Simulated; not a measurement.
# Ni4Si2O8, PBE +U: a self-consistent calculation at fixed positions

Program: an electronic-structure code (development build), plane waves with its own PAW datasets. The cell is strained, with displaced atoms. It was generated, and needn't be a real material.

## Input

Lengths are in Å, energies in eV and positions fractional. Keys for the starting density, mixing and convergence are left out.

```yaml
crystal:
  lattice:
    - [0.008291, 4.149451, 4.170439]
    - [4.124363, 0.016971, 4.161759]
    - [4.077941, 4.094348, 0.063393]
  atoms:
    - { symbol: Ni, position: [0.621576, 0.627836, 0.630188] }
    - { symbol: Ni, position: [0.126889, 0.623369, 0.628573] }
    - { symbol: Ni, position: [0.624428, 0.627159, 0.126173] }
    - { symbol: Ni, position: [0.624911, 0.123415, 0.628897] }
    - { symbol: Si, position: [0.007549, 0.999465, 0.991443] }
    - { symbol: Si, position: [0.247702, 0.252689, 0.247314] }
    - { symbol: O, position: [0.372379, 0.36313, 0.369452] }
    - { symbol: O, position: [0.356021, 0.879197, 0.882421] }
    - { symbol: O, position: [0.370676, 0.364556, 0.892985] }
    - { symbol: O, position: [0.874459, 0.356089, 0.884715] }
    - { symbol: O, position: [0.891917, 0.373308, 0.372419] }
    - { symbol: O, position: [0.890818, 0.874757, 0.881305] }
    - { symbol: O, position: [0.368428, 0.895152, 0.362942] }
    - { symbol: O, position: [0.888747, 0.877136, 0.351422] }
kpoints:
  mp_grid: { grid: [4, 4, 4], shift: [0.0, 0.0, 0.5] }
magnetization:
  spin_polarized: true
scf:
  occupations: { method: fermi_dirac }
hamiltonian:
  pseudopotentials: { kind: paw }
  xc: pbe
  hubbard:
    projectors: all-electron-ortho-atomic
    sites: [{ species: Ni, l: d, u_eff: 5.15 }]
basis:
  ecutwfc: 420
```

## Result

- Free energy: -29167.5944 eV per cell, -2083.3996 eV per atom (its zero depends on the PAW datasets)
- Energy extrapolated to zero smearing: -29167.5944 eV per cell
- Valence electrons: 128
- k-points at the start of the run: 32
- Spin: collinear
- Total spin moment of the cell: about 8.0 μB

Electrons near each atom are the smooth valence density's integral over a sphere (radii in Å: Ni 1.38, Si 1.40, O 0.95). The spheres may overlap, only waves up to 11 Å⁻¹ are summed, and the values aren't ionic charges. The spin moments are the program's own, from other spheres that don't overlap.

| Atom | Electrons | Spin moment, μB |
|---|---|---|
| Ni 1 | 17.46 | 1.69 |
| Ni 2 | 17.45 | 1.69 |
| Ni 3 | 17.45 | 1.69 |
| Ni 4 | 17.41 | 1.69 |
| Si 5 | 6.28 | 0.01 |
| Si 6 | 6.13 | 0.01 |
| O 7 | 5.78 | 0.10 |
| O 8 | 5.82 | 0.10 |
| O 9 | 5.83 | 0.10 |
| O 10 | 5.79 | 0.10 |
| O 11 | 5.79 | 0.10 |
| O 12 | 5.81 | 0.10 |
| O 13 | 5.79 | 0.10 |
| O 14 | 5.80 | 0.10 |

Long-wave Fourier components of the smooth valence density, as its integral over the cell times exp(-iG·r), in electrons:

| h k l | d, Å | Re | Im |
|---|---|---|---|
| 1 1 1 | 4.785 | -18.3 | -17.7 |
| 1 0 0 | 4.772 | -18.5 | 17.6 |
| 0 1 0 | 4.759 | -18.0 | 18.7 |
| 0 0 1 | 4.688 | -17.1 | 18.8 |
| 1 1 0 | 4.134 | 0.02 | -0.04 |
| 1 0 1 | 4.113 | -0.02 | -0.08 |
| 0 1 1 | 4.097 | -0.05 | 0.10 |
| 2 1 1 | 2.942 | 1.87 | 1.00 |
| 1 2 1 | 2.929 | 1.79 | -0.24 |
| 1 -1 0 | 2.916 | 1.65 | -0.41 |
| 1 0 -1 | 2.890 | 1.69 | 0.69 |
| 0 1 -1 | 2.890 | 1.78 | 0.64 |
| 1 1 2 | 2.889 | 1.72 | -0.10 |
| 2 2 1 | 2.509 | 18.3 | -18.8 |

This state isn't known to be the ground state.
